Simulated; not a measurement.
# Pr4Cu4Ga12, PBE: a self-consistent calculation at fixed positions

Program: an electronic-structure code (development build), plane waves with its own PAW datasets. The cell is a slab in vacuum. It was generated, and needn't be a real material.

## Input

Lengths are in Å, energies in eV and positions fractional. Keys for the starting density, mixing and convergence are left out.

```yaml
crystal:
  lattice:
    - [6.201847, 0.0, 0.0]
    - [-1.471807, -4.021375, 0.0]
    - [0.0, 0.0, 26.707794]
  atoms:
    - { symbol: Pr, position: [0.720159, 0.871111, 0.02248] }
    - { symbol: Pr, position: [0.064742, 0.062801, 0.165375] }
    - { symbol: Pr, position: [0.38231, 0.187451, 0.313091] }
    - { symbol: Pr, position: [0.643521, 0.299631, 0.470225] }
    - { symbol: Cu, position: [0.122997, 0.562973, 0.071591] }
    - { symbol: Cu, position: [0.401197, 0.70533, 0.216087] }
    - { symbol: Cu, position: [0.718605, 0.818904, 0.363523] }
    - { symbol: Cu, position: [0.006939, 0.980711, 0.516537] }
    - { symbol: Ga, position: [0.467431, 0.712936, 0.128867] }
    - { symbol: Ga, position: [0.799038, 0.876725, 0.276279] }
    - { symbol: Ga, position: [0.069566, 0.969336, 0.431154] }
    - { symbol: Ga, position: [0.354534, 0.180516, 0.57423] }
    - { symbol: Ga, position: [0.332073, 0.085606, 0.051907] }
    - { symbol: Ga, position: [0.637299, 0.31184, 0.206374] }
    - { symbol: Ga, position: [0.903647, 0.396582, 0.349476] }
    - { symbol: Ga, position: [0.226608, 0.606205, 0.491871] }
    - { symbol: Ga, position: [0.766715, 0.394287, 0.098828] }
    - { symbol: Ga, position: [0.024953, 0.488402, 0.256772] }
    - { symbol: Ga, position: [0.324281, 0.649589, 0.394941] }
    - { symbol: Ga, position: [0.631163, 0.834504, 0.55119] }
kpoints:
  mp_grid: { grid: [3, 5, 1], shift: [0.5, 0.0, 0.0] }
magnetization:
  spin_polarized: false
scf:
  occupations: { method: fermi_dirac }
  lower_state_search: "off"
hamiltonian:
  pseudopotentials: { kind: paw }
  xc: pbe
basis:
  ecutwfc: 420
```

## Result

- Free energy: -99637.4011 eV per cell, -4981.8701 eV per atom (its zero depends on the PAW datasets)
- Energy extrapolated to zero smearing: -99636.3433 eV per cell
- Valence electrons: 284
- k-points at the start of the run: 8
- Spin: not polarised

Electrons near each atom are the smooth valence density's integral over a sphere (radii in Å: Pr 1.40, Cu 1.40, Ga 1.40). The spheres may overlap, only waves up to 11 Å⁻¹ are summed, and the values aren't ionic charges.

| Atom | Electrons |
|---|---|
| Pr 1 | 10.41 |
| Pr 2 | 10.35 |
| Pr 3 | 10.37 |
| Pr 4 | 10.36 |
| Cu 5 | 18.74 |
| Cu 6 | 18.65 |
| Cu 7 | 18.72 |
| Cu 8 | 18.68 |
| Ga 9 | 12.06 |
| Ga 10 | 12.12 |
| Ga 11 | 12.05 |
| Ga 12 | 11.79 |
| Ga 13 | 12.05 |
| Ga 14 | 12.02 |
| Ga 15 | 12.12 |
| Ga 16 | 12.05 |
| Ga 17 | 12.20 |
| Ga 18 | 12.24 |
| Ga 19 | 12.14 |
| Ga 20 | 11.96 |

Long-wave Fourier components of the smooth valence density, as its integral over the cell times exp(-iG·r), in electrons:

| h k l | d, Å | Re | Im |
|---|---|---|---|
| 0 0 1 | 26.708 | -42.3 | -140 |
| 0 0 2 | 13.354 | 34.7 | -25.2 |
| 0 0 3 | 8.903 | -24.6 | -19.6 |
| 0 0 4 | 6.677 | 16.0 | -43.0 |
| 1 0 0 | 5.824 | -0.75 | -2.87 |
| 1 0 1 | 5.690 | -1.30 | -1.84 |
| 1 0 -1 | 5.690 | -17.6 | -2.48 |
| 0 0 5 | 5.342 | -10.3 | -2.86 |
| 1 0 2 | 5.338 | -5.93 | -0.65 |
| 1 0 -2 | 5.338 | 33.0 | -32.8 |
| 1 0 3 | 4.874 | -6.74 | 4.36 |
| 1 0 -3 | 4.874 | 9.75 | 37.1 |
| 0 0 6 | 4.451 | -13.9 | -52.1 |
| 1 0 4 | 4.389 | 21.1 | -15.2 |

This state isn't known to be the ground state.
